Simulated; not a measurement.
# NiW2S4, PBE: a self-consistent calculation at fixed positions

Program: an electronic-structure code (development build), plane waves with its own PAW datasets. The cell is a known structure type with other elements put in, then strained and with its atoms displaced. It was generated, and needn't be a real material.

## Input

Lengths are in Å, energies in eV and positions fractional. Keys for the starting density, mixing and convergence are left out.

```yaml
crystal:
  lattice:
    - [-0.078616, 3.490311, 0.000191]
    - [6.092006, -0.136166, -0.093053]
    - [-2.981257, 1.812668, -5.948462]
  atoms:
    - { symbol: Ni, position: [0.070237, 0.989305, 0.939474] }
    - { symbol: W, position: [0.316885, 0.701858, 0.489797] }
    - { symbol: W, position: [0.780771, 0.224529, 0.461784] }
    - { symbol: S, position: [0.383687, 0.976797, 0.262129] }
    - { symbol: S, position: [0.606266, 0.008959, 0.743174] }
    - { symbol: S, position: [0.87612, 0.470496, 0.282601] }
    - { symbol: S, position: [0.150082, 0.572878, 0.745287] }
kpoints:
  mp_grid: { grid: [5, 4, 3], shift: [0.0, 0.5, 0.0] }
magnetization:
  spin_polarized: false
scf:
  occupations: { method: fermi_dirac }
  lower_state_search: "off"
hamiltonian:
  pseudopotentials: { kind: paw }
  xc: pbe
basis:
  ecutwfc: 420
```

## Result

- Free energy: -30217.7231 eV per cell, -4316.8176 eV per atom (its zero depends on the PAW datasets)
- Energy extrapolated to zero smearing: -30217.6546 eV per cell
- Valence electrons: 70
- k-points at the start of the run: 30
- Spin: not polarised

Electrons near each atom are the smooth valence density's integral over a sphere (radii in Å: Ni 1.38, W 1.40, S 1.32). The spheres may overlap, only waves up to 11 Å⁻¹ are summed, and the values aren't ionic charges.

| Atom | Electrons |
|---|---|
| Ni 1 | 17.86 |
| W 2 | 12.87 |
| W 3 | 12.54 |
| S 4 | 5.59 |
| S 5 | 5.71 |
| S 6 | 5.83 |
| S 7 | 5.61 |

Long-wave Fourier components of the smooth valence density, as its integral over the cell times exp(-iG·r), in electrons:

| h k l | d, Å | Re | Im |
|---|---|---|---|
| 0 0 1 | 5.993 | -9.17 | 2.78 |
| 0 1 0 | 5.499 | 15.2 | 2.34 |
| 0 1 -1 | 5.356 | 21.5 | -5.01 |
| 0 1 1 | 3.391 | 11.6 | 6.40 |
| 1 0 1 | 3.350 | 18.0 | -2.17 |
| 1 0 0 | 3.348 | 10.3 | -6.07 |
| 0 1 -2 | 3.291 | 6.00 | -9.03 |
| 1 -1 1 | 3.086 | 22.1 | -7.15 |
| 0 2 -1 | 3.042 | 22.0 | 1.74 |
| 0 0 2 | 2.996 | 13.4 | 14.9 |
| 1 1 0 | 2.969 | 21.5 | -5.97 |
| 1 -1 0 | 2.761 | -7.27 | 0.16 |
| 0 2 0 | 2.749 | 9.00 | -4.76 |
| 1 -1 2 | 2.726 | 8.77 | 5.47 |

This state isn't known to be the ground state.
